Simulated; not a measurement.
# SrFeO2, r2SCAN: a self-consistent calculation at fixed positions

Program: an electronic-structure code (development build), plane waves with its own PAW datasets. The cell is strained, with displaced atoms. It was generated, and needn't be a real material.

## Input

Lengths are in Å, energies in eV and positions fractional. Keys for the starting density, mixing and convergence are left out.

```yaml
crystal:
  lattice:
    - [3.938383, 0.051896, 0.078042]
    - [0.051896, 3.898079, 0.108902]
    - [0.067947, 0.094815, 3.487734]
  atoms:
    - { symbol: Sr, position: [0.543696, 0.481266, 0.543043] }
    - { symbol: Fe, position: [0.97803, 0.980748, 0.016709] }
    - { symbol: O, position: [0.4655, 0.016812, 0.057717] }
    - { symbol: O, position: [0.008358, 0.481302, 0.001346] }
kpoints:
  mp_grid: { grid: [5, 5, 5], shift: [0.0, 0.0, 0.0] }
magnetization:
  spin_polarized: true
scf:
  occupations: { method: tetrahedron }
hamiltonian:
  pseudopotentials: { kind: paw }
  xc: r2scan
basis:
  ecutwfc: 500
```

## Result

- Free energy: -9181.3973 eV per cell, -2295.3493 eV per atom (its zero depends on the PAW datasets)
- Valence electrons: 38
- k-points at the start of the run: 63
- Spin: collinear
- Total spin moment of the cell: about 3.8 μB

Electrons near each atom are the smooth valence density's integral over a sphere (radii in Å: Sr 1.40, Fe 1.40, O 0.95). The spheres may overlap, only waves up to 11 Å⁻¹ are summed, and the values aren't ionic charges. The spin moments are the program's own, from other spheres that don't overlap.

| Atom | Electrons | Spin moment, μB |
|---|---|---|
| Sr 1 | 8.17 | -0.01 |
| Fe 2 | 15.90 | 3.25 |
| O 3 | 5.74 | 0.17 |
| O 4 | 5.76 | 0.17 |

Long-wave Fourier components of the smooth valence density, as the integral over the cell of the density times exp(-iG·r), in electrons:

| h k l | d, Å | Re | Im |
|---|---|---|---|
| 1 0 0 | 3.935 | 6.89 | 2.04 |
| 0 1 0 | 3.893 | 6.63 | -0.32 |
| 0 0 1 | 3.482 | 16.3 | -1.60 |
| 1 1 0 | 2.803 | 6.11 | 1.37 |
| 1 -1 0 | 2.734 | 6.33 | -2.04 |
| 0 1 1 | 2.668 | 14.0 | -2.78 |
| 1 0 1 | 2.659 | 13.9 | -1.34 |
| 1 0 -1 | 2.560 | 14.3 | 0.05 |
| 0 1 -1 | 2.528 | 13.1 | 4.18 |
| 1 1 1 | 2.257 | -0.53 | 3.38 |
| 1 -1 -1 | 2.162 | 0.23 | -0.15 |
| 1 -1 1 | 2.138 | 0.14 | 1.60 |
| 1 1 -1 | 2.116 | -0.58 | 1.12 |
| 2 0 0 | 1.968 | 15.6 | 2.10 |

This state isn't known to be the ground state.
